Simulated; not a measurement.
# Rh4Si4Gd2Fe4Tl2, r2SCAN: a self-consistent calculation at fixed positions

Program: an electronic-structure code (development build), plane waves with its own PAW datasets. The cell is a stack of two films. It was generated, and needn't be a real material.

## Input

Lengths are in Å, energies in eV and positions fractional. Keys for the starting density, mixing and convergence are left out.

```yaml
crystal:
  lattice:
    - [4.043817, -0.034694, 0.057258]
    - [-0.034694, 4.024141, -0.003384]
    - [0.286151, -0.01691, 20.271784]
  atoms:
    - { symbol: Rh, position: [0.620049, 0.455657, 0.027557] }
    - { symbol: Rh, position: [0.116837, 0.000571, 0.027208] }
    - { symbol: Si, position: [0.621076, 0.440134, 0.280425] }
    - { symbol: Si, position: [0.154385, 0.002738, 0.269233] }
    - { symbol: Rh, position: [0.606967, 0.996422, 0.215584] }
    - { symbol: Rh, position: [0.150164, 0.441621, 0.335405] }
    - { symbol: Si, position: [0.643176, 0.99584, 0.097406] }
    - { symbol: Si, position: [0.137815, 0.482163, 0.461233] }
    - { symbol: Gd, position: [0.644606, 0.975513, 0.392148] }
    - { symbol: Gd, position: [0.147774, 0.504233, 0.158946] }
    - { symbol: Fe, position: [0.796622, 0.316743, 0.57073] }
    - { symbol: Fe, position: [0.281603, 0.835766, 0.805499] }
    - { symbol: Fe, position: [0.277859, 0.826474, 0.567046] }
    - { symbol: Fe, position: [0.781527, 0.320553, 0.813466] }
    - { symbol: Tl, position: [0.283889, 0.311888, 0.688638] }
    - { symbol: Tl, position: [0.769743, 0.782502, 0.920506] }
kpoints:
  mp_grid: { grid: [5, 5, 1], shift: [0.0, 0.0, 0.5] }
magnetization:
  spin_polarized: false
scf:
  occupations: { method: gaussian, width: 0.0428 }
  lower_state_search: standard
hamiltonian:
  pseudopotentials: { kind: paw }
  xc: r2scan
basis:
  ecutwfc: 500
```

## Result

- Free energy: -87745.0807 eV per cell, -5484.0675 eV per atom (its zero depends on the PAW datasets)
- Energy extrapolated to zero smearing: -87745.0646 eV per cell
- Valence electrons: 210
- k-points at the start of the run: 13
- Spin: not polarised

Electrons near each atom are the smooth valence density's integral over a sphere (radii in Å: Rh 1.40, Si 1.40, Gd 1.40, Fe 1.40, Tl 1.40). The spheres may overlap, only waves up to 11 Å⁻¹ are summed, and the values aren't ionic charges.

| Atom | Electrons |
|---|---|
| Rh 1 | 16.32 |
| Rh 2 | 16.25 |
| Si 3 | 4.16 |
| Si 4 | 4.28 |
| Rh 5 | 16.99 |
| Rh 6 | 16.86 |
| Si 7 | 3.78 |
| Si 8 | 3.09 |
| Gd 9 | 15.86 |
| Gd 10 | 15.89 |
| Fe 11 | 15.05 |
| Fe 12 | 15.02 |
| Fe 13 | 15.05 |
| Fe 14 | 15.04 |
| Tl 15 | 11.17 |
| Tl 16 | 11.33 |

Long-wave Fourier components of the smooth valence density, as its integral over the cell times exp(-iG·r), in electrons:

| h k l | d, Å | Re | Im |
|---|---|---|---|
| 0 0 1 | 20.266 | 11.3 | -12.7 |
| 0 0 2 | 10.133 | -2.45 | -2.69 |
| 0 0 3 | 6.755 | 0.47 | 2.87 |
| 0 0 4 | 5.066 | -1.65 | -41.1 |
| 0 0 5 | 4.053 | 57.5 | 12.9 |
| 1 0 0 | 4.042 | -2.08 | -2.89 |
| 0 1 0 | 4.024 | 1.57 | -7.10 |
| 1 0 1 | 3.986 | 3.52 | 10.4 |
| 0 1 -1 | 3.948 | -2.14 | 9.16 |
| 0 1 1 | 3.946 | -1.15 | 6.77 |
| 1 0 -1 | 3.943 | 2.13 | 6.33 |
| 1 0 2 | 3.792 | -13.4 | 13.3 |
| 0 1 -2 | 3.741 | 13.8 | 0.89 |
| 0 1 2 | 3.738 | -6.14 | 17.8 |

This state isn't known to be the ground state.
